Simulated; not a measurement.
# Al4Se6, r2SCAN: a self-consistent calculation at fixed positions

Program: an electronic-structure code (development build), plane waves with its own PAW datasets. The cell is a known structure type with other elements put in, at an estimated volume. It was generated, and needn't be a real material. It carries a charge of -2 e.

## Input

Lengths are in Å, energies in eV and positions fractional. Keys for the starting density, mixing and convergence are left out.

```yaml
crystal:
  lattice:
    - [3.20583, 5.552657, 0.0]
    - [-3.20583, 5.552657, 0.0]
    - [-3.20583, 1.850882, 6.010999]
  atoms:
    - { symbol: Al, position: [0.5, 0.0, 0.5] }
    - { symbol: Al, position: [0.0, 0.0, 0.0] }
    - { symbol: Al, position: [0.3333, 0.3334, 0.9999] }
    - { symbol: Al, position: [0.6667, 0.6666, 0.0001] }
    - { symbol: Se, position: [0.5833, 0.1667, 0.75] }
    - { symbol: Se, position: [0.25, 0.8333, 0.75] }
    - { symbol: Se, position: [0.9167, 0.5, 0.75] }
    - { symbol: Se, position: [0.4167, 0.8333, 0.25] }
    - { symbol: Se, position: [0.75, 0.1667, 0.25] }
    - { symbol: Se, position: [0.0833, 0.5, 0.25] }
kpoints:
  mp_grid: { grid: [4, 4, 3], shift: [0.0, 0.5, 0.5] }
magnetization:
  spin_polarized: false
scf:
  occupations: { method: methfessel_paxton, width: 0.184 }
  lower_state_search: "off"
hamiltonian:
  pseudopotentials: { kind: paw }
  xc: r2scan
total_charge: -2
basis:
  ecutwfc: 500
```

## Result

- Free energy: -35020.7653 eV per cell, -3502.0765 eV per atom (its zero depends on the PAW datasets)
- Energy extrapolated to zero smearing: -35020.7667 eV per cell
- Valence electrons: 110
- k-points at the start of the run: 24
- Spin: not polarised

Electrons near each atom are the smooth valence density's integral over a sphere (radii in Å: Al 1.40, Se 1.40). The spheres may overlap, only waves up to 11 Å⁻¹ are summed, and the values aren't ionic charges.

| Atom | Electrons |
|---|---|
| Al 1 | 2.19 |
| Al 2 | 2.09 |
| Al 3 | 2.15 |
| Al 4 | 2.15 |
| Se 5 | 15.30 |
| Se 6 | 15.30 |
| Se 7 | 15.30 |
| Se 8 | 15.30 |
| Se 9 | 15.30 |
| Se 10 | 15.30 |

Long-wave Fourier components of the smooth valence density, as the integral over the cell of the density times exp(-iG·r), in electrons:

| h k l | d, Å | Re | Im |
|---|---|---|---|
| 0 0 1 | 6.011 | 3.82 | 0.00 |
| 1 0 0 | 5.307 | -1.71 | 0.00 |
| 1 1 0 | 5.307 | -1.71 | 0.00 |
| 0 1 1 | 5.307 | -1.72 | 0.00 |
| 1 1 1 | 4.728 | 1.43 | 0.00 |
| 0 1 0 | 4.728 | 1.43 | 0.00 |
| 1 0 -1 | 4.728 | 1.43 | 0.00 |
| 0 1 2 | 3.500 | 0.73 | 0.00 |
| 1 0 1 | 3.500 | 0.72 | 0.00 |
| 1 1 -1 | 3.500 | 0.72 | 0.00 |
| 2 1 0 | 3.206 | -31.8 | 0.00 |
| 1 2 1 | 3.206 | -31.8 | 0.00 |
| 1 -1 -1 | 3.206 | -31.8 | 0.00 |
| 0 1 -1 | 3.025 | -0.43 | 0.00 |

This state isn't known to be the ground state.
